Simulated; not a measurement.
# Sb2Au2Lu2, r2SCAN: a self-consistent calculation at fixed positions

Program: an electronic-structure code (development build), plane waves with its own PAW datasets. The cell is a known structure type with other elements put in, at an estimated volume. It was generated, and needn't be a real material.

## Input

Lengths are in Å, energies in eV and positions fractional. Keys for the starting density, mixing and convergence are left out.

```yaml
crystal:
  lattice:
    - [2.224742, 3.853363, 0.0]
    - [-2.224742, 3.853363, 0.0]
    - [0.0, 0.0, 8.087024]
  atoms:
    - { symbol: Sb, position: [0.3333, 0.3334, 0.25] }
    - { symbol: Sb, position: [0.6666, 0.6667, 0.75] }
    - { symbol: Au, position: [0.3333, 0.3334, 0.75] }
    - { symbol: Au, position: [0.6666, 0.6667, 0.25] }
    - { symbol: Lu, position: [0.0, 0.0, 0.0] }
    - { symbol: Lu, position: [0.0, 0.0, 0.5] }
kpoints:
  mp_grid: { grid: [5, 5, 3], shift: [0.0, 0.0, 0.0] }
magnetization:
  spin_polarized: false
scf:
  occupations: { method: fermi_dirac }
  lower_state_search: "off"
hamiltonian:
  pseudopotentials: { kind: paw }
  xc: r2scan
basis:
  ecutwfc: 500
```

## Result

- Free energy: -68816.3357 eV per cell, -11469.3893 eV per atom (its zero depends on the PAW datasets)
- Energy extrapolated to zero smearing: -68816.2854 eV per cell
- Valence electrons: 118
- k-points at the start of the run: 18
- Spin: not polarised

Electrons near each atom are the smooth valence density's integral over a sphere (radii in Å: Sb 1.40, Au 1.40, Lu 1.40). The spheres may overlap, only waves up to 11 Å⁻¹ are summed, and the values aren't ionic charges.

| Atom | Electrons |
|---|---|
| Sb 1 | 13.43 |
| Sb 2 | 13.43 |
| Au 3 | 18.16 |
| Au 4 | 18.16 |
| Lu 5 | 22.73 |
| Lu 6 | 22.73 |

Long-wave Fourier components of the smooth valence density, as its integral over the cell times exp(-iG·r), in electrons:

| h k l | d, Å | Re | Im |
|---|---|---|---|
| 0 0 2 | 4.043 | -11.0 | 0.00 |
| 0 1 0 | 3.853 | 14.0 | 0.01 |
| 1 0 0 | 3.853 | 14.0 | -0.01 |
| 1 1 0 | 3.853 | 14.0 | 0.00 |
| 0 1 1 | 3.479 | 5.59 | 0.00 |
| 0 1 -1 | 3.479 | -5.59 | 0.00 |
| 1 0 1 | 3.479 | 5.59 | 0.00 |
| 1 0 -1 | 3.479 | -5.59 | 0.00 |
| 1 1 1 | 3.479 | -5.59 | 0.00 |
| 1 1 -1 | 3.479 | 5.59 | 0.00 |
| 0 1 2 | 2.789 | 52.0 | -0.01 |
| 0 1 -2 | 2.789 | 52.0 | -0.01 |
| 1 0 2 | 2.789 | 52.0 | 0.01 |
| 1 0 -2 | 2.789 | 52.0 | 0.01 |

This state isn't known to be the ground state.
